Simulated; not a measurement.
# Rh4Ti4As4Be, PBE: a self-consistent calculation at fixed positions

Program: an electronic-structure code (development build), plane waves with its own PAW datasets. The cell is a crystal's, with a point defect. It was generated, and needn't be a real material.

## Input

Lengths are in Å, energies in eV and positions fractional. Keys for the starting density, mixing and convergence are left out.

```yaml
crystal:
  lattice:
    - [6.467941, -0.060772, 0.018129]
    - [-0.036613, 3.954758, -0.089964]
    - [0.021146, -0.174176, 7.382298]
  atoms:
    - { symbol: Rh, position: [0.843723, 0.265178, 0.043966] }
    - { symbol: Rh, position: [0.637502, 0.72567, 0.565634] }
    - { symbol: Rh, position: [0.359603, 0.246465, 0.439942] }
    - { symbol: Rh, position: [0.137674, 0.758821, 0.934888] }
    - { symbol: Ti, position: [0.96056, 0.245179, 0.678852] }
    - { symbol: Ti, position: [0.525662, 0.735594, 0.185276] }
    - { symbol: Ti, position: [0.460196, 0.242179, 0.809333] }
    - { symbol: Ti, position: [0.997898, 0.741196, 0.311987] }
    - { symbol: As, position: [0.238228, 0.248562, 0.119196] }
    - { symbol: As, position: [0.274538, 0.786402, 0.616048] }
    - { symbol: As, position: [0.740446, 0.248907, 0.377505] }
    - { symbol: As, position: [0.775099, 0.75775, 0.887922] }
    - { symbol: Be, position: [0.502151, 0.728315, 0.887276] }
kpoints:
  mp_grid: { grid: [3, 5, 3], shift: [0.5, 0.0, 0.0] }
magnetization:
  spin_polarized: false
scf:
  occupations: { method: fermi_dirac }
  lower_state_search: "off"
hamiltonian:
  pseudopotentials: { kind: paw }
  xc: pbe
basis:
  ecutwfc: 420
```

## Result

- Free energy: -55133.0543 eV per cell, -4241.0042 eV per atom (its zero depends on the PAW datasets)
- Energy extrapolated to zero smearing: -55132.9417 eV per cell
- Valence electrons: 178
- k-points at the start of the run: 23
- Spin: not polarised

Electrons near each atom are the smooth valence density's integral over a sphere (radii in Å: Rh 1.40, Ti 1.40, As 1.40, Be 1.31). The spheres may overlap, only waves up to 11 Å⁻¹ are summed, and the values aren't ionic charges.

| Atom | Electrons |
|---|---|
| Rh 1 | 16.64 |
| Rh 2 | 16.61 |
| Rh 3 | 16.58 |
| Rh 4 | 16.62 |
| Ti 5 | 10.80 |
| Ti 6 | 10.92 |
| Ti 7 | 11.27 |
| Ti 8 | 10.79 |
| As 9 | 14.45 |
| As 10 | 14.65 |
| As 11 | 14.56 |
| As 12 | 15.08 |
| Be 13 | 3.72 |

Long-wave Fourier components of the smooth valence density, as its integral over the cell times exp(-iG·r), in electrons:

| h k l | d, Å | Re | Im |
|---|---|---|---|
| 0 0 1 | 7.376 | 1.67 | 2.59 |
| 1 0 0 | 6.467 | -2.51 | 2.73 |
| 1 0 1 | 4.875 | 22.1 | 0.59 |
| 1 0 -1 | 4.851 | 19.6 | 1.30 |
| 0 1 0 | 3.951 | 0.46 | 0.55 |
| 0 0 2 | 3.688 | 17.8 | 1.91 |
| 0 1 -1 | 3.552 | 16.7 | -1.89 |
| 0 1 1 | 3.418 | -17.8 | 4.56 |
| 1 -1 0 | 3.400 | 1.72 | -5.35 |
| 1 1 0 | 3.344 | -0.17 | -4.84 |
| 2 0 0 | 3.233 | -21.5 | 8.03 |
| 1 0 2 | 3.211 | -13.5 | 4.56 |
| 1 0 -2 | 3.197 | 15.0 | -2.57 |
| 1 -1 1 | 3.139 | -0.31 | -0.81 |

This state isn't known to be the ground state.
